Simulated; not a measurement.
# Rb3Cl6Sc, a composed functional: a self-consistent calculation at fixed positions

Program: an electronic-structure code (development build), plane waves with its own PAW datasets. The cell matches entry 7700433 of the Crystallography Open Database, at 1.044 times its volume per atom.

## Input

Lengths are in Å, energies in eV and positions fractional. Keys for the starting density, mixing and convergence are left out.

```yaml
crystal:
  lattice:
    - [0.0, 5.420049, 5.420049]
    - [5.420049, 0.0, 5.420049]
    - [5.420049, 5.420049, 0.0]
  atoms:
    - { symbol: Rb, position: [0.25, 0.25, 0.25] }
    - { symbol: Rb, position: [0.75, 0.75, 0.75] }
    - { symbol: Rb, position: [0.5, 0.5, 0.5] }
    - { symbol: Cl, position: [0.2299, 0.7701, 0.7701] }
    - { symbol: Cl, position: [0.7701, 0.2299, 0.7701] }
    - { symbol: Cl, position: [0.7701, 0.2299, 0.2299] }
    - { symbol: Cl, position: [0.2299, 0.7701, 0.2299] }
    - { symbol: Cl, position: [0.7701, 0.7701, 0.2299] }
    - { symbol: Cl, position: [0.2299, 0.2299, 0.7701] }
    - { symbol: Sc, position: [0.0, 0.0, 0.0] }
kpoints:
  mp_grid: { grid: [3, 3, 3], shift: [0.0, 0.0, 0.0] }
magnetization:
  spin_polarized: false
scf:
  occupations: { method: fermi_dirac, width: 0.0552 }
  lower_state_search: "off"
hamiltonian:
  pseudopotentials: { kind: paw }
  xc:
    exchange: { pbe: { weight: 1.0, kappa: 1.109, mu: 0.128 } }
    correlation: pbe
basis:
  ecutwfc: 420
```

## Result

- Free energy: -18131.2607 eV per cell, -1813.1261 eV per atom (its zero depends on the PAW datasets)
- Energy extrapolated to zero smearing: -18131.2607 eV per cell
- Valence electrons: 80
- k-points at the start of the run: 4
- Spin: not polarised

Electrons near each atom are the smooth valence density's integral over a sphere (radii in Å: Rb 1.40, Cl 1.28, Sc 1.40). The spheres may overlap, only waves up to 11 Å⁻¹ are summed, and the values aren't ionic charges.

| Atom | Electrons |
|---|---|
| Rb 1 | 7.42 |
| Rb 2 | 7.42 |
| Rb 3 | 7.55 |
| Cl 4 | 6.24 |
| Cl 5 | 6.24 |
| Cl 6 | 6.24 |
| Cl 7 | 6.24 |
| Cl 8 | 6.24 |
| Cl 9 | 6.24 |
| Sc 10 | 9.58 |

Long-wave Fourier components of the smooth valence density, as its integral over the cell times exp(-iG·r), in electrons:

| h k l | d, Å | Re | Im |
|---|---|---|---|
| 0 0 1 | 6.258 | 6.59 | 0.00 |
| 0 1 0 | 6.258 | 6.59 | 0.00 |
| 1 0 0 | 6.258 | 6.59 | 0.00 |
| 1 1 1 | 6.258 | 6.59 | 0.00 |
| 0 1 1 | 5.420 | 14.1 | 0.00 |
| 1 0 1 | 5.420 | 14.1 | 0.00 |
| 1 1 0 | 5.420 | 14.1 | 0.00 |
| 0 1 -1 | 3.833 | 14.8 | 0.00 |
| 1 0 -1 | 3.833 | 14.8 | 0.00 |
| 1 1 2 | 3.833 | 14.8 | 0.00 |
| 1 -1 0 | 3.833 | 14.8 | 0.00 |
| 1 2 1 | 3.833 | 14.8 | 0.00 |
| 2 1 1 | 3.833 | 14.8 | 0.00 |
| 0 1 2 | 3.268 | 1.03 | 0.00 |

This state isn't known to be the ground state.
